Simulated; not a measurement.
# La2Cu2Si2, a composed functional: a self-consistent calculation at fixed positions

Program: an electronic-structure code (development build), plane waves with its own PAW datasets. The cell is disordered. It was generated, and needn't be a real material.

## Input

Lengths are in Å, energies in eV and positions fractional. Keys for the starting density, mixing and convergence are left out.

```yaml
crystal:
  lattice:
    - [4.923515, -1.329415, 0.357871]
    - [1.144265, 4.435002, 0.504225]
    - [0.028804, -0.129955, 5.974821]
  atoms:
    - { symbol: La, position: [0.143995, 0.902746, 0.198378] }
    - { symbol: La, position: [0.801813, 0.095809, 0.73002] }
    - { symbol: Cu, position: [0.354038, 0.442443, 0.912719] }
    - { symbol: Cu, position: [0.291848, 0.363015, 0.489428] }
    - { symbol: Si, position: [0.709716, 0.312548, 0.177594] }
    - { symbol: Si, position: [0.68875, 0.64325, 0.451771] }
kpoints:
  mp_grid: { grid: [4, 4, 3], shift: [0.0, 0.5, 0.5] }
magnetization:
  spin_polarized: false
scf:
  occupations: { method: fermi_dirac }
  lower_state_search: "off"
hamiltonian:
  pseudopotentials: { kind: paw }
  xc: { exchange: { b88: 0.47, slater: 0.53 }, correlation: pbe }
basis:
  ecutwfc: 420
```

## Result

- Free energy: -26651.5303 eV per cell, -4441.9217 eV per atom (its zero depends on the PAW datasets)
- Energy extrapolated to zero smearing: -26651.4588 eV per cell
- Valence electrons: 68
- k-points at the start of the run: 24
- Spin: not polarised

Electrons near each atom are the smooth valence density's integral over a sphere (radii in Å: La 1.40, Cu 1.40, Si 1.40). The spheres may overlap, only waves up to 11 Å⁻¹ are summed, and the values aren't ionic charges.

| Atom | Electrons |
|---|---|
| La 1 | 8.28 |
| La 2 | 8.26 |
| Cu 3 | 18.35 |
| Cu 4 | 18.48 |
| Si 5 | 3.29 |
| Si 6 | 3.38 |

Long-wave Fourier components of the smooth valence density, as the integral over the cell of the density times exp(-iG·r), in electrons:

| h k l | d, Å | Re | Im |
|---|---|---|---|
| 0 0 1 | 5.933 | -2.53 | 4.87 |
| 1 0 0 | 5.096 | -9.53 | -24.0 |
| 0 1 0 | 4.589 | -17.9 | -19.0 |
| 1 0 1 | 4.030 | -4.91 | -4.35 |
| 0 1 1 | 3.800 | 6.50 | 0.53 |
| 1 0 -1 | 3.720 | -1.24 | 7.40 |
| 0 1 -1 | 3.481 | -7.62 | 12.3 |
| 1 -1 0 | 3.428 | 26.1 | 13.3 |
| 1 1 0 | 3.392 | 4.89 | 27.3 |
| 1 1 1 | 3.111 | 3.23 | 1.49 |
| 1 -1 -1 | 2.985 | 7.95 | -6.04 |
| 0 0 2 | 2.966 | 14.3 | 11.1 |
| 1 -1 1 | 2.952 | -15.0 | 3.26 |
| 1 1 -1 | 2.803 | 22.4 | -1.67 |

This state isn't known to be the ground state.
